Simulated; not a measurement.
# Tl2Se4Al2, PBE: a self-consistent calculation at fixed positions

Program: an electronic-structure code (development build), plane waves with its own PAW datasets. The cell is a known structure type with other elements put in, then strained and with its atoms displaced. It was generated, and needn't be a real material.

## Input

Lengths are in Å, energies in eV and positions fractional. Keys for the starting density, mixing and convergence are left out.

```yaml
crystal:
  lattice:
    - [-0.02365, -0.1356, 6.435534]
    - [4.10419, -4.20077, 3.289725]
    - [4.109883, 4.182813, -3.320128]
  atoms:
    - { symbol: Tl, position: [0.264734, 0.987641, 0.023164] }
    - { symbol: Tl, position: [0.777968, 0.969032, 0.97112] }
    - { symbol: Se, position: [0.685147, 0.485055, 0.83672] }
    - { symbol: Se, position: [0.157379, 0.12548, 0.510789] }
    - { symbol: Se, position: [0.282405, 0.498656, 0.168244] }
    - { symbol: Se, position: [0.800537, 0.882022, 0.512192] }
    - { symbol: Al, position: [0.732203, 0.442796, 0.49716] }
    - { symbol: Al, position: [0.23649, 0.460853, 0.469612] }
kpoints:
  mp_grid: { grid: [4, 3, 3], shift: [0.0, 0.5, 0.0] }
magnetization:
  spin_polarized: false
scf:
  occupations: { method: fermi_dirac }
  lower_state_search: "off"
hamiltonian:
  pseudopotentials: { kind: paw }
  xc: pbe
basis:
  ecutwfc: 420
```

## Result

- Free energy: -45843.6303 eV per cell, -5730.4538 eV per atom (its zero depends on the PAW datasets)
- Energy extrapolated to zero smearing: -45843.6287 eV per cell
- Valence electrons: 96
- k-points at the start of the run: 19
- Spin: not polarised

Electrons near each atom are the smooth valence density's integral over a sphere (radii in Å: Tl 1.40, Se 1.40, Al 1.40). The spheres may overlap, only waves up to 11 Å⁻¹ are summed, and the values aren't ionic charges.

| Atom | Electrons |
|---|---|
| Tl 1 | 11.16 |
| Tl 2 | 11.20 |
| Se 3 | 14.99 |
| Se 4 | 14.94 |
| Se 5 | 15.10 |
| Se 6 | 14.84 |
| Al 7 | 1.99 |
| Al 8 | 1.92 |

Long-wave Fourier components of the smooth valence density, as its integral over the cell times exp(-iG·r), in electrons:

| h k l | d, Å | Re | Im |
|---|---|---|---|
| 0 1 0 | 5.832 | 9.81 | -0.11 |
| 0 0 1 | 5.805 | 3.31 | 1.87 |
| 1 1 -1 | 5.177 | -6.44 | -1.64 |
| 1 0 -1 | 5.082 | 11.1 | -0.89 |
| 1 1 0 | 5.045 | 0.69 | 0.63 |
| 1 0 0 | 4.970 | 4.40 | 0.68 |
| 0 1 -1 | 4.121 | -12.3 | 0.72 |
| 0 1 1 | 4.107 | -11.1 | 4.78 |
| 1 1 -2 | 3.250 | -24.4 | -6.12 |
| 1 2 -1 | 3.249 | 35.2 | 6.49 |
| 1 0 -2 | 3.223 | 36.5 | 4.76 |
| 2 1 -1 | 3.216 | 26.5 | 14.3 |
| 1 2 0 | 3.213 | -29.8 | -3.70 |
| 1 -1 -1 | 3.179 | -32.9 | -6.93 |

This state isn't known to be the ground state.
